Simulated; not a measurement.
# Cd2H4O4, r2SCAN: a self-consistent calculation at fixed positions

Program: an electronic-structure code (development build), plane waves with its own PAW datasets. The cell is strained, with displaced atoms. It was generated, and needn't be a real material.

## Input

Lengths are in Å, energies in eV and positions fractional. Keys for the starting density, mixing and convergence are left out.

```yaml
crystal:
  lattice:
    - [-0.08562, 0.012374, 3.447336]
    - [5.711858, -0.02129, 0.009059]
    - [2.793906, 5.151574, 1.746275]
  atoms:
    - { symbol: Cd, position: [0.850694, 0.840102, 0.313507] }
    - { symbol: Cd, position: [0.138483, 0.172477, 0.689173] }
    - { symbol: H, position: [0.174744, 0.660777, 0.688434] }
    - { symbol: H, position: [0.84211, 0.376355, 0.301347] }
    - { symbol: H, position: [0.841439, 0.507706, 0.997503] }
    - { symbol: O, position: [0.472699, 0.095449, 0.007788] }
    - { symbol: O, position: [0.233122, 0.586303, 0.569715] }
    - { symbol: O, position: [0.748874, 0.169555, 0.423124] }
    - { symbol: H, position: [0.22311, 0.662356, 0.004475] }
    - { symbol: O, position: [0.922532, 0.689025, 0.010377] }
kpoints:
  mp_grid: { grid: [6, 4, 4], shift: [0.5, 0.0, 0.0] }
magnetization:
  spin_polarized: false
scf:
  occupations: { method: fermi_dirac }
  lower_state_search: "off"
hamiltonian:
  pseudopotentials: { kind: paw }
  xc: r2scan
total_charge: -2
basis:
  ecutwfc: 500
```

## Result

- Free energy: -18852.8951 eV per cell, -1885.2895 eV per atom (its zero depends on the PAW datasets)
- Energy extrapolated to zero smearing: -18852.8619 eV per cell
- Valence electrons: 70
- k-points at the start of the run: 48
- Spin: not polarised

Electrons near each atom are the smooth valence density's integral over a sphere (radii in Å: Cd 1.40, H 0.66, O 0.95). The spheres may overlap, only waves up to 11 Å⁻¹ are summed, and the values aren't ionic charges.

| Atom | Electrons |
|---|---|
| Cd 1 | 18.90 |
| Cd 2 | 18.90 |
| H 3 | 1.07 |
| H 4 | 0.91 |
| H 5 | 0.79 |
| O 6 | 5.64 |
| O 7 | 5.94 |
| O 8 | 5.84 |
| H 9 | 0.92 |
| O 10 | 5.93 |

Long-wave Fourier components of the smooth valence density, as its integral over the cell times exp(-iG·r), in electrons:

| h k l | d, Å | Re | Im |
|---|---|---|---|
| 0 0 1 | 5.156 | -10.9 | -0.77 |
| 0 1 0 | 5.011 | 15.6 | -0.05 |
| 0 1 1 | 4.980 | 19.9 | -0.06 |
| 1 0 1 | 3.276 | 18.2 | 1.84 |
| 1 0 0 | 3.263 | 18.3 | 1.87 |
| 1 -1 0 | 2.982 | 15.2 | -0.28 |
| 0 1 -1 | 2.954 | -19.9 | 6.73 |
| 0 1 2 | 2.935 | -19.3 | 7.17 |
| 1 1 1 | 2.921 | 12.6 | -1.71 |
| 0 2 1 | 2.855 | 25.2 | -1.05 |
| 1 -1 1 | 2.592 | -10.7 | -11.7 |
| 0 0 2 | 2.578 | -4.02 | -0.46 |
| 1 -1 -1 | 2.570 | -2.45 | -12.8 |
| 1 1 2 | 2.544 | -10.9 | 10.0 |

This state isn't known to be the ground state.
